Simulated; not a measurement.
# Al15N16, PBE: a self-consistent calculation at fixed positions

Program: an electronic-structure code (development build), plane waves with its own PAW datasets. The cell is a crystal's, with a point defect. It was generated, and needn't be a real material.

## Input

Lengths are in Å, energies in eV and positions fractional. Keys for the starting density, mixing and convergence are left out.

```yaml
crystal:
  lattice:
    - [6.21135599, 0.0, 0.0]
    - [-3.10567799, 5.37919208, 0.0]
    - [0.0, 0.0, 10.03133992]
  atoms:
    - { symbol: Al, position: [0.166666667, 0.833333333, 0.5] }
    - { symbol: Al, position: [0.166666667, 0.333333333, 0.0] }
    - { symbol: Al, position: [0.166666667, 0.333333333, 0.5] }
    - { symbol: Al, position: [0.666666667, 0.833333333, 0.0] }
    - { symbol: Al, position: [0.666666667, 0.833333333, 0.5] }
    - { symbol: Al, position: [0.666666667, 0.333333333, 0.0] }
    - { symbol: Al, position: [0.666666667, 0.333333333, 0.5] }
    - { symbol: Al, position: [0.333333333, 0.666666667, 0.25] }
    - { symbol: Al, position: [0.333333333, 0.666666667, 0.75] }
    - { symbol: Al, position: [0.333333333, 0.166666667, 0.25] }
    - { symbol: Al, position: [0.333333333, 0.166666667, 0.75] }
    - { symbol: Al, position: [0.833333333, 0.666666667, 0.25] }
    - { symbol: Al, position: [0.833333333, 0.666666667, 0.75] }
    - { symbol: Al, position: [0.833333333, 0.166666667, 0.25] }
    - { symbol: Al, position: [0.833333333, 0.166666667, 0.75] }
    - { symbol: "N", position: [0.166666667, 0.833333333, 0.186447901], spin: 0.75 }
    - { symbol: "N", position: [0.166666667, 0.833333333, 0.6895] }
    - { symbol: "N", position: [0.166666667, 0.333333333, 0.1895] }
    - { symbol: "N", position: [0.166666667, 0.333333333, 0.6895] }
    - { symbol: "N", position: [0.666666667, 0.833333333, 0.1895] }
    - { symbol: "N", position: [0.666666667, 0.833333333, 0.6895] }
    - { symbol: "N", position: [0.666666667, 0.333333333, 0.1895] }
    - { symbol: "N", position: [0.666666667, 0.333333333, 0.6895] }
    - { symbol: "N", position: [0.333333333, 0.666666667, 0.4395] }
    - { symbol: "N", position: [0.330637713, 0.669362287, 0.94047851], spin: 0.75 }
    - { symbol: "N", position: [0.333333333, 0.166666667, 0.4395] }
    - { symbol: "N", position: [0.330637713, 0.161275427, 0.94047851], spin: 0.75 }
    - { symbol: "N", position: [0.833333333, 0.666666667, 0.4395] }
    - { symbol: "N", position: [0.838724573, 0.669362287, 0.94047851], spin: 0.75 }
    - { symbol: "N", position: [0.833333333, 0.166666667, 0.4395] }
    - { symbol: "N", position: [0.833333333, 0.166666667, 0.9395] }
kpoints:
  mp_grid: { grid: [4, 4, 2], shift: [0.0, 0.0, 0.5] }
magnetization:
  spin_polarized: true
scf:
  occupations: { method: fermi_dirac }
hamiltonian:
  pseudopotentials: { kind: paw }
  xc: pbe
basis:
  ecutwfc: 420
```

## Result

- Free energy: -14240.6874 eV per cell, -459.3770 eV per atom (its zero depends on the PAW datasets)
- Energy extrapolated to zero smearing: -14240.6202 eV per cell
- Valence electrons: 125
- k-points at the start of the run: 5
- Spin: collinear
- Total spin moment of the cell: about 2.5 μB

Electrons near each atom are the smooth valence density's integral over a sphere (radii in Å: Al 1.40, N 1.02). The spheres may overlap, only waves up to 11 Å⁻¹ are summed, and the values aren't ionic charges. The spin moments are the program's own, from other spheres that don't overlap.

| Atom | Electrons | Spin moment, μB |
|---|---|---|
| Al 1 | 3.43 | 0.00 |
| Al 2 | 3.36 | 0.00 |
| Al 3 | 3.42 | 0.00 |
| Al 4 | 3.36 | 0.00 |
| Al 5 | 3.42 | 0.00 |
| Al 6 | 3.36 | 0.00 |
| Al 7 | 3.42 | 0.00 |
| Al 8 | 3.40 | 0.00 |
| Al 9 | 3.40 | 0.00 |
| Al 10 | 3.40 | 0.00 |
| Al 11 | 3.40 | 0.00 |
| Al 12 | 3.40 | 0.00 |
| Al 13 | 3.40 | 0.00 |
| Al 14 | 3.43 | 0.00 |
| Al 15 | 3.42 | 0.00 |
| N 16 | 4.88 | 0.46 |
| N 17 | 5.17 | 0.01 |
| N 18 | 5.17 | 0.00 |
| N 19 | 5.17 | 0.02 |
| N 20 | 5.17 | 0.00 |
| N 21 | 5.17 | 0.02 |
| N 22 | 5.17 | 0.00 |
| N 23 | 5.17 | 0.02 |
| N 24 | 5.17 | 0.03 |
| N 25 | 4.87 | 0.40 |
| N 26 | 5.17 | 0.03 |
| N 27 | 4.87 | 0.40 |
| N 28 | 5.17 | 0.03 |
| N 29 | 4.87 | 0.40 |
| N 30 | 5.17 | 0.01 |
| N 31 | 5.17 | 0.00 |

Long-wave Fourier components of the smooth valence density, as its integral over the cell times exp(-iG·r), in electrons:

| h k l | d, Å | Re | Im |
|---|---|---|---|
| 0 0 1 | 10.031 | -2.40 | -0.06 |
| 0 1 0 | 5.379 | -0.57 | -1.41 |
| 1 -1 0 | 5.379 | 0.57 | 1.41 |
| 1 0 0 | 5.379 | -0.57 | 1.41 |
| 0 0 2 | 5.016 | -1.43 | -0.35 |
| 0 1 1 | 4.741 | -0.55 | -0.93 |
| 0 1 -1 | 4.741 | -0.33 | -1.29 |
| 1 -1 1 | 4.741 | 0.55 | 0.93 |
| 1 -1 -1 | 4.741 | 0.33 | 1.29 |
| 1 0 1 | 4.741 | -0.33 | 1.29 |
| 1 0 -1 | 4.741 | -0.55 | 0.93 |
| 0 1 2 | 3.668 | -0.13 | -0.40 |
| 0 1 -2 | 3.668 | -0.24 | -0.77 |
| 1 0 2 | 3.668 | -0.24 | 0.77 |

This state isn't known to be the ground state.
